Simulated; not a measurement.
# Cu3SeCo4, PBE: a self-consistent calculation at fixed positions

Program: an electronic-structure code (development build), plane waves with its own PAW datasets. The cell is a known structure type with other elements put in, then strained and with its atoms displaced. It was generated, and needn't be a real material.

## Input

Lengths are in Å, energies in eV and positions fractional. Keys for the starting density, mixing and convergence are left out.

```yaml
crystal:
  lattice:
    - [5.098193, -0.03849, 0.018436]
    - [-0.03849, 4.921521, -0.108528]
    - [0.018436, -0.108528, 4.871739]
  atoms:
    - { symbol: Cu, position: [0.997445, 0.512477, 0.517968] }
    - { symbol: Cu, position: [0.492027, 0.994632, 0.485656] }
    - { symbol: Cu, position: [0.513662, 0.494795, 0.990679] }
    - { symbol: Se, position: [0.501552, 0.507556, 0.47876] }
    - { symbol: Co, position: [0.262734, 0.263539, 0.246555] }
    - { symbol: Co, position: [0.246092, 0.746973, 0.744201] }
    - { symbol: Co, position: [0.735293, 0.750552, 0.265022] }
    - { symbol: Co, position: [0.751373, 0.259279, 0.744867] }
kpoints:
  mp_grid: { grid: [4, 4, 4], shift: [0.0, 0.5, 0.5] }
magnetization:
  spin_polarized: false
scf:
  occupations: { method: fermi_dirac }
  lower_state_search: "off"
hamiltonian:
  pseudopotentials: { kind: paw }
  xc: pbe
basis:
  ecutwfc: 420
```

## Result

- Free energy: -45835.3435 eV per cell, -5729.4179 eV per atom (its zero depends on the PAW datasets)
- Energy extrapolated to zero smearing: -45835.1200 eV per cell
- Valence electrons: 141
- k-points at the start of the run: 32
- Spin: not polarised

Electrons near each atom are the smooth valence density's integral over a sphere (radii in Å: Cu 1.40, Se 1.40, Co 1.39). The spheres may overlap, only waves up to 11 Å⁻¹ are summed, and the values aren't ionic charges.

| Atom | Electrons |
|---|---|
| Cu 1 | 19.49 |
| Cu 2 | 19.53 |
| Cu 3 | 19.58 |
| Se 4 | 16.53 |
| Co 5 | 17.27 |
| Co 6 | 17.20 |
| Co 7 | 17.56 |
| Co 8 | 17.16 |

Long-wave Fourier components of the smooth valence density, as its integral over the cell times exp(-iG·r), in electrons:

| h k l | d, Å | Re | Im |
|---|---|---|---|
| 1 0 0 | 5.098 | -32.9 | 1.01 |
| 0 1 0 | 4.918 | -32.9 | 2.07 |
| 0 0 1 | 4.868 | -32.4 | -0.37 |
| 1 -1 0 | 3.566 | -3.80 | -2.49 |
| 0 1 -1 | 3.539 | -3.89 | -2.04 |
| 1 0 1 | 3.533 | -3.90 | 6.89 |
| 1 1 0 | 3.513 | -3.52 | -1.11 |
| 1 0 -1 | 3.509 | -3.43 | -6.38 |
| 0 1 1 | 3.385 | -3.93 | -6.73 |
| 1 -1 1 | 2.929 | 34.3 | -51.1 |
| 1 1 -1 | 2.885 | 31.1 | -47.8 |
| 1 -1 -1 | 2.828 | 29.4 | 48.9 |
| 1 1 1 | 2.813 | 32.7 | 47.8 |
| 2 0 0 | 2.549 | 3.84 | -1.39 |

This state isn't known to be the ground state.
